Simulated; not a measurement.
# Cs2TiIF6, r2SCAN: a self-consistent calculation at fixed positions

Program: an electronic-structure code (development build), plane waves with its own PAW datasets. The cell is a known structure type with other elements put in, then strained and with its atoms displaced. It was generated, and needn't be a real material.

## Input

Lengths are in Å, energies in eV and positions fractional. Keys for the starting density, mixing and convergence are left out.

```yaml
crystal:
  lattice:
    - [-0.01137, 4.631928, 4.600007]
    - [4.605178, -0.011326, 4.599962]
    - [4.586379, 4.613085, 0.007473]
  atoms:
    - { symbol: Cs, position: [0.263481, 0.224682, 0.249731] }
    - { symbol: Cs, position: [0.732291, 0.761206, 0.7399] }
    - { symbol: Ti, position: [0.989004, 0.016808, 0.989196] }
    - { symbol: I, position: [0.528042, 0.506941, 0.472352] }
    - { symbol: F, position: [0.818905, 0.166795, 0.245411] }
    - { symbol: F, position: [0.224965, 0.841168, 0.199334] }
    - { symbol: F, position: [0.189588, 0.765039, 0.798757] }
    - { symbol: F, position: [0.799074, 0.146003, 0.824165] }
    - { symbol: F, position: [0.213911, 0.168999, 0.777513] }
    - { symbol: F, position: [0.792386, 0.784491, 0.209522] }
kpoints:
  mp_grid: { grid: [4, 4, 4], shift: [0.0, 0.0, 0.5] }
magnetization:
  spin_polarized: false
scf:
  occupations: { method: fermi_dirac, width: 0.0114 }
  lower_state_search: "off"
hamiltonian:
  pseudopotentials: { kind: paw }
  xc: r2scan
basis:
  ecutwfc: 500
```

## Result

- Free energy: -26272.7990 eV per cell, -2627.2799 eV per atom (its zero depends on the PAW datasets)
- Energy extrapolated to zero smearing: -26272.7952 eV per cell
- Valence electrons: 89
- k-points at the start of the run: 32
- Spin: not polarised

Electrons near each atom are the smooth valence density's integral over a sphere (radii in Å: Cs 1.40, Ti 1.40, I 1.40, F 0.96). The spheres may overlap, only waves up to 11 Å⁻¹ are summed, and the values aren't ionic charges.

| Atom | Electrons |
|---|---|
| Cs 1 | 6.69 |
| Cs 2 | 6.69 |
| Ti 3 | 12.64 |
| I 4 | 15.03 |
| F 5 | 6.73 |
| F 6 | 6.72 |
| F 7 | 6.70 |
| F 8 | 6.83 |
| F 9 | 6.78 |
| F 10 | 6.73 |

Long-wave Fourier components of the smooth valence density, as its integral over the cell times exp(-iG·r), in electrons:

| h k l | d, Å | Re | Im |
|---|---|---|---|
| 1 0 0 | 5.333 | 5.87 | 2.56 |
| 0 1 0 | 5.333 | 12.8 | 1.69 |
| 1 1 1 | 5.316 | 1.69 | 1.81 |
| 0 0 1 | 5.304 | 5.23 | -2.47 |
| 1 0 1 | 4.628 | 26.4 | 0.37 |
| 0 1 1 | 4.601 | 25.1 | 1.66 |
| 1 1 0 | 4.596 | 25.3 | -3.18 |
| 1 -1 0 | 3.274 | 20.4 | 0.60 |
| 2 1 1 | 3.264 | 15.7 | 0.05 |
| 0 1 -1 | 3.259 | 19.9 | -1.18 |
| 1 2 1 | 3.255 | 16.4 | -6.56 |
| 1 1 2 | 3.252 | 14.4 | 8.15 |
| 1 0 -1 | 3.249 | 16.1 | -4.31 |
| 2 0 1 | 2.793 | -0.19 | 3.76 |

This state isn't known to be the ground state.
